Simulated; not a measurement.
# KDyS2, a composed functional: a self-consistent calculation at fixed positions

Program: an electronic-structure code (development build), plane waves with its own PAW datasets. The cell matches entry 2020012 of the Crystallography Open Database, at 1.028 times its volume per atom.

## Input

Lengths are in Å, energies in eV and positions fractional. Keys for the starting density, mixing and convergence are left out.

```yaml
crystal:
  lattice:
    - [2.034183, 1.17443226, 7.3633943]
    - [-2.034183, 1.17443226, 7.3633943]
    - [0.0, -2.34887462, 7.3633943]
  atoms:
    - { symbol: K, position: [0.0, 0.0, 0.0] }
    - { symbol: Dy, position: [0.5, 0.5, 0.5], spin: 5.0 }
    - { symbol: S, position: [0.2345, 0.2345, 0.2345] }
    - { symbol: S, position: [0.7655, 0.7655, 0.7655] }
kpoints:
  mp_grid: { grid: [5, 5, 5], shift: [0, 0, 0] }
magnetization:
  spin_polarized: true
scf:
  occupations: { method: fermi_dirac, width: 0.0661 }
hamiltonian:
  pseudopotentials: { kind: paw }
  xc: { exchange: pbesol, correlation: pbesol, exx: { coeff: 0.163 } }
basis:
  ecutwfc: 420
```

## Result

- Free energy: -13821.4605 eV per cell, -3455.3651 eV per atom (its zero depends on the PAW datasets)
- Energy extrapolated to zero smearing: -13821.4605 eV per cell
- Valence electrons: 41
- k-points at the start of the run: 19
- Spin: collinear
- Total spin moment of the cell: about 5.0 μB

Electrons near each atom are the smooth valence density's integral over a sphere (radii in Å: K 1.40, Dy 1.40, S 1.32). The spheres may overlap, only waves up to 11 Å⁻¹ are summed, and the values aren't ionic charges. The spin moments are the program's own, from other spheres that don't overlap.

| Atom | Electrons | Spin moment, μB |
|---|---|---|
| K 1 | 7.85 | 0.00 |
| Dy 2 | 17.61 | 4.97 |
| S 3 | 5.37 | -0.01 |
| S 4 | 5.37 | -0.01 |

Long-wave Fourier components of the smooth valence density, as its integral over the cell times exp(-iG·r), in electrons:

| h k l | d, Å | Re | Im |
|---|---|---|---|
| 1 1 1 | 7.363 | -13.2 | 0.00 |
| 2 2 2 | 3.682 | 14.0 | 0.00 |
| 0 0 1 | 3.479 | -7.31 | 0.00 |
| 0 1 0 | 3.479 | -7.31 | 0.00 |
| 1 0 0 | 3.479 | -7.31 | 0.00 |
| 1 0 1 | 3.357 | 12.7 | 0.00 |
| 0 1 1 | 3.357 | 12.7 | 0.00 |
| 1 1 0 | 3.357 | 12.7 | 0.00 |
| 1 1 2 | 2.970 | 22.3 | 0.00 |
| 2 1 1 | 2.970 | 22.3 | 0.00 |
| 1 2 1 | 2.970 | 22.3 | 0.00 |
| 2 1 2 | 2.755 | -4.93 | 0.00 |
| 1 2 2 | 2.755 | -4.93 | 0.00 |
| 2 2 1 | 2.755 | -4.94 | 0.00 |

This state isn't known to be the ground state. An open f shell has many self-consistent states, and a run often ends in a higher one.
